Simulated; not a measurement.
# Pt4Sn4Ca4, a composed functional: a self-consistent calculation at fixed positions

Program: an electronic-structure code (development build), plane waves with its own PAW datasets. The cell is a known structure type with other elements put in, at an estimated volume. It was generated, and needn't be a real material.

## Input

Lengths are in Å, energies in eV and positions fractional. Keys for the starting density, mixing and convergence are left out.

```yaml
crystal:
  lattice:
    - [7.250747, 0.0, 0.0]
    - [0.0, 4.354432, 0.0]
    - [0.0, 0.0, 8.322423]
  atoms:
    - { symbol: Pt, position: [0.2702, 0.25, 0.3759] }
    - { symbol: Pt, position: [0.2298, 0.75, 0.8759] }
    - { symbol: Pt, position: [0.7702, 0.25, 0.1241] }
    - { symbol: Pt, position: [0.7298, 0.75, 0.6241] }
    - { symbol: Sn, position: [0.1484, 0.25, 0.065] }
    - { symbol: Sn, position: [0.3516, 0.75, 0.565] }
    - { symbol: Sn, position: [0.6484, 0.25, 0.435] }
    - { symbol: Sn, position: [0.8516, 0.75, 0.935] }
    - { symbol: Ca, position: [0.0291, 0.25, 0.6787] }
    - { symbol: Ca, position: [0.4709, 0.75, 0.1787] }
    - { symbol: Ca, position: [0.5291, 0.25, 0.8213] }
    - { symbol: Ca, position: [0.9709, 0.75, 0.3213] }
kpoints:
  mp_grid: { grid: [3, 4, 2], shift: [0.5, 0.0, 0.5] }
magnetization:
  spin_polarized: false
scf:
  occupations: { method: fermi_dirac }
  lower_state_search: "off"
hamiltonian:
  pseudopotentials: { kind: paw }
  xc:
    exchange: { pbe: { weight: 1.0, kappa: 0.501, mu: 0.1849 } }
    correlation: { pbe: { weight: 1.0, beta: 0.0327 } }
basis:
  ecutwfc: 420
```

## Result

- Free energy: -81215.4719 eV per cell, -6767.9560 eV per atom (its zero depends on the PAW datasets)
- Energy extrapolated to zero smearing: -81215.3580 eV per cell
- Valence electrons: 168
- k-points at the start of the run: 6
- Spin: not polarised

Electrons near each atom are the smooth valence density's integral over a sphere (radii in Å: Pt 1.40, Sn 1.40, Ca 1.40). The spheres may overlap, only waves up to 11 Å⁻¹ are summed, and the values aren't ionic charges.

| Atom | Electrons |
|---|---|
| Pt 1 | 17.07 |
| Pt 2 | 17.07 |
| Pt 3 | 17.07 |
| Pt 4 | 17.07 |
| Sn 5 | 12.40 |
| Sn 6 | 12.40 |
| Sn 7 | 12.40 |
| Sn 8 | 12.40 |
| Ca 9 | 8.52 |
| Ca 10 | 8.52 |
| Ca 11 | 8.52 |
| Ca 12 | 8.52 |

Long-wave Fourier components of the smooth valence density, as its integral over the cell times exp(-iG·r), in electrons:

| h k l | d, Å | Re | Im |
|---|---|---|---|
| 1 0 1 | 5.467 | 17.1 | 0.00 |
| 1 0 -1 | 5.467 | 17.1 | 0.00 |
| 0 0 2 | 4.161 | 10.9 | 0.00 |
| 0 1 1 | 3.858 | -28.4 | 0.00 |
| 0 1 -1 | 3.858 | 28.4 | 0.00 |
| 2 0 0 | 3.625 | -36.2 | 0.00 |
| 1 0 2 | 3.609 | 24.6 | 0.00 |
| 1 0 -2 | 3.609 | -24.6 | 0.00 |
| 1 1 1 | 3.406 | 9.53 | 0.00 |
| 1 1 -1 | 3.406 | 9.53 | 0.00 |
| 1 -1 1 | 3.406 | -9.53 | 0.00 |
| 1 -1 -1 | 3.406 | -9.53 | 0.00 |
| 2 0 1 | 3.324 | 2.78 | 0.00 |
| 2 0 -1 | 3.324 | -2.78 | 0.00 |

This state isn't known to be the ground state.
